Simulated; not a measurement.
# Y2Si2O7, a composed functional: a self-consistent calculation at fixed positions

Program: an electronic-structure code (development build), plane waves with its own PAW datasets. The cell matches entry 2013549 of the Crystallography Open Database, at 0.997 times its volume per atom.

## Input

Lengths are in Å, energies in eV and positions fractional. Keys for the starting density, mixing and convergence are left out.

```yaml
crystal:
  lattice:
    - [3.4304911, 4.47470561, 0.0]
    - [3.4304911, -4.47470561, 0.0]
    - [0.95779675, 0.0, -4.61284217]
  atoms:
    - { symbol: "Y", position: [0.30621, 0.69379, 0.0] }
    - { symbol: "Y", position: [0.69379, 0.30621, 0.0] }
    - { symbol: Si, position: [0.21759, 0.21759, 0.5868] }
    - { symbol: Si, position: [0.78241, 0.78241, 0.4132] }
    - { symbol: O, position: [0.0, 0.0, 0.5] }
    - { symbol: O, position: [0.3794, 0.3794, 0.2847] }
    - { symbol: O, position: [0.6206, 0.6206, 0.7153] }
    - { symbol: O, position: [0.38491, 0.08649, 0.7774] }
    - { symbol: O, position: [0.91351, 0.61509, 0.2226] }
    - { symbol: O, position: [0.61509, 0.91351, 0.2226] }
    - { symbol: O, position: [0.08649, 0.38491, 0.7774] }
kpoints:
  mp_grid: { grid: [4, 4, 4], shift: [0.0, 0.0, 0.0] }
magnetization:
  spin_polarized: false
scf:
  occupations: { method: fermi_dirac, width: 0.0313 }
  lower_state_search: "off"
hamiltonian:
  pseudopotentials: { kind: paw }
  xc: { exchange: r2scan, correlation: pbe }
basis:
  ecutwfc: 500
```

## Result

- Free energy: -12997.8133 eV per cell, -1181.6194 eV per atom (its zero depends on the PAW datasets)
- Energy extrapolated to zero smearing: -12997.8133 eV per cell
- Valence electrons: 72
- k-points at the start of the run: 24
- Spin: not polarised

Electrons near each atom are the smooth valence density's integral over a sphere (radii in Å: Y 1.40, Si 1.40, O 0.95). The spheres may overlap, only waves up to 11 Å⁻¹ are summed, and the values aren't ionic charges.

| Atom | Electrons |
|---|---|
| Y 1 | 8.96 |
| Y 2 | 8.96 |
| Si 3 | 7.29 |
| Si 4 | 7.29 |
| O 5 | 6.03 |
| O 6 | 5.95 |
| O 7 | 5.95 |
| O 8 | 5.92 |
| O 9 | 5.92 |
| O 10 | 5.92 |
| O 11 | 5.92 |

Long-wave Fourier components of the smooth valence density, as its integral over the cell times exp(-iG·r), in electrons:

| h k l | d, Å | Re | Im |
|---|---|---|---|
| 0 1 0 | 5.372 | -6.11 | 0.00 |
| 1 0 0 | 5.372 | -6.11 | 0.00 |
| 0 0 1 | 4.613 | 7.53 | 0.00 |
| 1 -1 0 | 4.475 | 2.57 | 0.00 |
| 0 1 1 | 3.820 | -1.78 | 0.00 |
| 1 0 1 | 3.820 | -1.78 | 0.00 |
| 1 1 0 | 3.359 | -4.48 | 0.00 |
| 0 1 -1 | 3.248 | -13.2 | 0.00 |
| 1 0 -1 | 3.248 | -13.2 | 0.00 |
| 1 -1 1 | 3.212 | -18.2 | 0.00 |
| 1 -1 -1 | 3.212 | -18.2 | 0.00 |
| 1 1 1 | 3.023 | 16.8 | 0.00 |
| 1 -2 0 | 2.726 | 5.06 | 0.00 |
| 2 -1 0 | 2.726 | 5.06 | 0.00 |

This state isn't known to be the ground state.
